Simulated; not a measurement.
# Pr2B12, PBE: a self-consistent calculation at fixed positions

Program: an electronic-structure code (development build), plane waves with its own PAW datasets. The cell is strained, with displaced atoms. It was generated, and needn't be a real material.

## Input

Lengths are in Å, energies in eV and positions fractional. Keys for the starting density, mixing and convergence are left out.

```yaml
crystal:
  lattice:
    - [8.449483, 0.004404, 0.012893]
    - [0.002202, 4.324029, -0.033298]
    - [0.006447, -0.033298, 4.006445]
  atoms:
    - { symbol: Pr, position: [0.999308, 0.011203, 0.018142] }
    - { symbol: Pr, position: [0.48664, 0.994598, 0.00286] }
    - { symbol: B, position: [0.253075, 0.497083, 0.212704] }
    - { symbol: B, position: [0.749407, 0.513879, 0.193087] }
    - { symbol: B, position: [0.252673, 0.498084, 0.7965] }
    - { symbol: B, position: [0.744813, 0.497535, 0.794559] }
    - { symbol: B, position: [0.108724, 0.497593, 0.501886] }
    - { symbol: B, position: [0.603077, 0.500352, 0.509848] }
    - { symbol: B, position: [0.390811, 0.501818, 0.495903] }
    - { symbol: B, position: [0.893458, 0.498963, 0.503877] }
    - { symbol: B, position: [0.25396, 0.225416, 0.494081] }
    - { symbol: B, position: [0.754329, 0.213181, 0.50452] }
    - { symbol: B, position: [0.255977, 0.800152, 0.500851] }
    - { symbol: B, position: [0.744788, 0.778345, 0.504415] }
kpoints:
  mp_grid: { grid: [2, 4, 5], shift: [0.5, 0.5, 0.5] }
magnetization:
  spin_polarized: false
scf:
  occupations: { method: fermi_dirac }
  lower_state_search: "off"
hamiltonian:
  pseudopotentials: { kind: paw }
  xc: pbe
basis:
  ecutwfc: 420
```

## Result

- Free energy: -15744.5783 eV per cell, -1124.6127 eV per atom (its zero depends on the PAW datasets)
- Energy extrapolated to zero smearing: -15744.1351 eV per cell
- Valence electrons: 62
- k-points at the start of the run: 20
- Spin: not polarised

Electrons near each atom are the smooth valence density's integral over a sphere (radii in Å: Pr 1.40, B 1.15). The spheres may overlap, only waves up to 11 Å⁻¹ are summed, and the values aren't ionic charges.

| Atom | Electrons |
|---|---|
| Pr 1 | 10.35 |
| Pr 2 | 10.36 |
| B 3 | 3.88 |
| B 4 | 3.66 |
| B 5 | 3.75 |
| B 6 | 3.89 |
| B 7 | 3.56 |
| B 8 | 3.55 |
| B 9 | 3.76 |
| B 10 | 3.53 |
| B 11 | 3.72 |
| B 12 | 3.43 |
| B 13 | 3.42 |
| B 14 | 3.56 |

Long-wave Fourier components of the smooth valence density, as its integral over the cell times exp(-iG·r), in electrons:

| h k l | d, Å | Re | Im |
|---|---|---|---|
| 1 0 0 | 8.449 | -0.38 | -1.02 |
| 0 1 0 | 4.324 | 1.49 | -0.30 |
| 2 0 0 | 4.225 | 1.46 | 1.72 |
| 0 0 1 | 4.006 | 1.98 | -0.82 |
| 1 1 0 | 3.851 | -0.13 | -1.60 |
| 1 -1 0 | 3.847 | 0.44 | 0.36 |
| 1 0 1 | 3.624 | -0.27 | -1.03 |
| 1 0 -1 | 3.615 | 0.46 | 0.44 |
| 2 1 0 | 3.023 | 14.6 | 0.82 |
| 2 -1 0 | 3.020 | 14.4 | 1.25 |
| 0 1 -1 | 2.962 | 13.7 | 0.75 |
| 0 1 1 | 2.915 | 13.3 | -0.94 |
| 2 0 1 | 2.912 | 13.3 | 0.02 |
| 2 0 -1 | 2.902 | 12.9 | 1.48 |

This state isn't known to be the ground state.
